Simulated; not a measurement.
# Te6Cd2, r2SCAN with spin-orbit coupling: a self-consistent calculation at fixed positions

Program: an electronic-structure code (development build), plane waves with its own PAW datasets. The cell is a known structure type with other elements put in, at an estimated volume. It was generated, and needn't be a real material.

## Input

Lengths are in Å, energies in eV and positions fractional. Keys for the starting density, mixing and convergence are left out.

```yaml
crystal:
  lattice:
    - [0.0, 0.0, 7.561895]
    - [6.088837, -4.311607, 3.780947]
    - [6.088837, 4.311607, -3.780947]
  atoms:
    - { symbol: Te, position: [0.5, 0.0, 0.5] }
    - { symbol: Te, position: [0.0, 0.0, 0.5] }
    - { symbol: Te, position: [0.5, 0.5, 0.0] }
    - { symbol: Te, position: [0.0, 0.5, 0.0] }
    - { symbol: Cd, position: [0.5, 0.0, 0.0] }
    - { symbol: Te, position: [0.5, 0.5, 0.5] }
    - { symbol: Te, position: [0.0, 0.5, 0.5] }
    - { symbol: Cd, position: [0.0, 0.0, 0.0] }
kpoints:
  mp_grid: { grid: [3, 3, 3], shift: [0.0, 0.0, 0.0] }
magnetization:
  noncollinear: true
  spin_orbit: true
scf:
  occupations: { method: fermi_dirac }
hamiltonian:
  pseudopotentials: { kind: paw_fr }
  xc: r2scan
basis:
  ecutwfc: 500
```

## Result

- Free energy: -58412.3934 eV per cell, -7301.5492 eV per atom (its zero depends on the PAW datasets)
- Energy extrapolated to zero smearing: -58412.1608 eV per cell
- Valence electrons: 136
- k-points at the start of the run: 27 (the crystal's symmetry wasn't imposed)
- Spin: spinor wavefunctions, with every site's spin moment under 0.01 μB

Electrons near each atom are the smooth valence density's integral over a sphere (radii in Å: Te 1.40, Cd 1.40). The spheres may overlap, only waves up to 11 Å⁻¹ are summed, and the values aren't ionic charges.

| Atom | Electrons |
|---|---|
| Te 1 | 13.78 |
| Te 2 | 13.78 |
| Te 3 | 13.78 |
| Te 4 | 13.78 |
| Cd 5 | 18.44 |
| Te 6 | 13.77 |
| Te 7 | 13.77 |
| Cd 8 | 18.44 |

Long-wave Fourier components of the smooth valence density, as its integral over the cell times exp(-iG·r), in electrons:

| h k l | d, Å | Re | Im |
|---|---|---|---|
| 0 0 1 | 7.037 | 8.09 | 0.00 |
| 0 1 0 | 7.037 | 8.09 | 0.00 |
| 0 1 1 | 6.089 | 8.12 | 0.00 |
| 0 1 -1 | 4.312 | 8.30 | 0.00 |
| 2 1 -1 | 3.781 | 8.20 | 0.00 |
| 0 1 2 | 3.673 | 8.30 | 0.00 |
| 0 2 1 | 3.673 | 8.30 | 0.00 |
| 0 0 2 | 3.519 | 92.5 | 0.00 |
| 0 2 0 | 3.519 | 92.5 | 0.00 |
| 2 0 -1 | 3.331 | 8.29 | 0.00 |
| 2 1 0 | 3.331 | 8.29 | 0.00 |
| 2 1 -2 | 3.331 | 8.29 | 0.00 |
| 2 2 -1 | 3.331 | 8.29 | 0.00 |
| 2 0 -2 | 3.212 | 87.2 | 0.00 |

A later search on this cell and these settings reached a state 2.0 meV per atom lower, so the state above isn't the ground state.
